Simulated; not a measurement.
# Bi8Zn4K16, revPBE: a self-consistent calculation at fixed positions

Program: an electronic-structure code (development build), plane waves with its own PAW datasets. The cell is a slab in vacuum. It was generated, and needn't be a real material.

## Input

Lengths are in Å, energies in eV and positions fractional. Keys for the starting density, mixing and convergence are left out.

```yaml
crystal:
  lattice:
    - [17.350813, 0.0, 0.0]
    - [0.028269, -5.883805, 0.0]
    - [0.0, 0.0, 26.44099107]
  atoms:
    - { symbol: Bi, position: [0.606556, 0.471131, 0.48379199] }
    - { symbol: Bi, position: [0.601541, 0.970693, 0.67852945] }
    - { symbol: Bi, position: [0.110686, 0.903614, 0.38461572] }
    - { symbol: Bi, position: [0.107627, 0.385941, 0.58456705] }
    - { symbol: Bi, position: [0.397022, 0.962614, 0.4087357] }
    - { symbol: Bi, position: [0.399467, 0.477673, 0.60902704] }
    - { symbol: Bi, position: [0.89214, 0.381453, 0.45553192] }
    - { symbol: Bi, position: [0.901639, 0.917248, 0.64972852] }
    - { symbol: Zn, position: [0.748473, 0.442825, 0.46668109] }
    - { symbol: Zn, position: [0.752521, 0.938245, 0.66351414] }
    - { symbol: Zn, position: [0.252356, 0.92331, 0.40214239] }
    - { symbol: Zn, position: [0.247051, 0.421265, 0.59758454] }
    - { symbol: K, position: [0.612729, 0.960593, 0.41220016] }
    - { symbol: K, position: [0.607662, 0.465823, 0.60928161] }
    - { symbol: K, position: [0.113255, 0.397183, 0.45320642] }
    - { symbol: K, position: [0.108088, 0.908292, 0.64960872] }
    - { symbol: K, position: [0.400705, 0.455058, 0.47747087] }
    - { symbol: K, position: [0.401313, 0.992236, 0.67248051] }
    - { symbol: K, position: [0.896205, 0.892877, 0.38508787] }
    - { symbol: K, position: [0.895818, 0.400751, 0.58773553] }
    - { symbol: K, position: [0.507459, 0.461845, 0.34535006] }
    - { symbol: K, position: [0.506374, 0.962492, 0.5463919] }
    - { symbol: K, position: [0.999404, 0.393861, 0.32147055] }
    - { symbol: K, position: [0.006943, 0.918514, 0.51661849] }
    - { symbol: K, position: [0.748416, 0.411364, 0.33476729] }
    - { symbol: K, position: [0.741321, 0.943826, 0.52794736] }
    - { symbol: K, position: [0.247901, 0.43321, 0.3396614] }
    - { symbol: K, position: [0.253669, 0.927064, 0.53039178] }
kpoints:
  mp_grid: { grid: [1, 3, 1], shift: [0.5, 0.5, 0.0] }
magnetization:
  spin_polarized: false
scf:
  occupations: { method: fermi_dirac }
  lower_state_search: "off"
hamiltonian:
  pseudopotentials: { kind: paw }
  xc: revpbe
efield:
  axis: 3
  dipole_correction: true
basis:
  ecutwfc: 420
```

## Result

- Free energy: -137211.6300 eV per cell, -4900.4154 eV per atom (its zero depends on the PAW datasets)
- Energy extrapolated to zero smearing: -137211.4419 eV per cell
- Valence electrons: 312
- k-points at the start of the run: 2
- Spin: not polarised

Electrons near each atom are the smooth valence density's integral over a sphere (radii in Å: Bi 1.40, Zn 1.40, K 1.40). The spheres may overlap, only waves up to 11 Å⁻¹ are summed, and the values aren't ionic charges.

| Atom | Electrons |
|---|---|
| Bi 1 | 13.00 |
| Bi 2 | 12.87 |
| Bi 3 | 12.97 |
| Bi 4 | 13.00 |
| Bi 5 | 12.95 |
| Bi 6 | 12.93 |
| Bi 7 | 12.97 |
| Bi 8 | 12.89 |
| Zn 9 | 11.29 |
| Zn 10 | 11.09 |
| Zn 11 | 11.29 |
| Zn 12 | 11.22 |
| K 13 | 7.84 |
| K 14 | 7.86 |
| K 15 | 7.85 |
| K 16 | 7.83 |
| K 17 | 7.86 |
| K 18 | 7.84 |
| K 19 | 7.84 |
| K 20 | 7.86 |
| K 21 | 7.81 |
| K 22 | 7.83 |
| K 23 | 7.80 |
| K 24 | 7.83 |
| K 25 | 7.81 |
| K 26 | 7.82 |
| K 27 | 7.80 |
| K 28 | 7.81 |

Long-wave Fourier components of the smooth valence density, as its integral over the cell times exp(-iG·r), in electrons:

| h k l | d, Å | Re | Im |
|---|---|---|---|
| 0 0 1 | 26.441 | -238 | 13.8 |
| 1 0 0 | 17.351 | -1.63 | 0.48 |
| 1 0 1 | 14.506 | -12.1 | -8.46 |
| 1 0 -1 | 14.506 | 13.1 | 13.9 |
| 0 0 2 | 13.220 | 77.9 | -10.1 |
| 1 0 2 | 10.516 | 9.58 | 3.13 |
| 1 0 -2 | 10.516 | -8.90 | -11.6 |
| 0 0 3 | 8.814 | 47.5 | -9.76 |
| 2 0 0 | 8.675 | -1.86 | -4.44 |
| 2 0 1 | 8.243 | 3.12 | 5.52 |
| 2 0 -1 | 8.243 | 2.83 | 0.22 |
| 1 0 3 | 7.858 | 12.2 | -1.62 |
| 1 0 -3 | 7.858 | -6.35 | -14.6 |
| 2 0 2 | 7.253 | -4.23 | -5.23 |

This state isn't known to be the ground state.
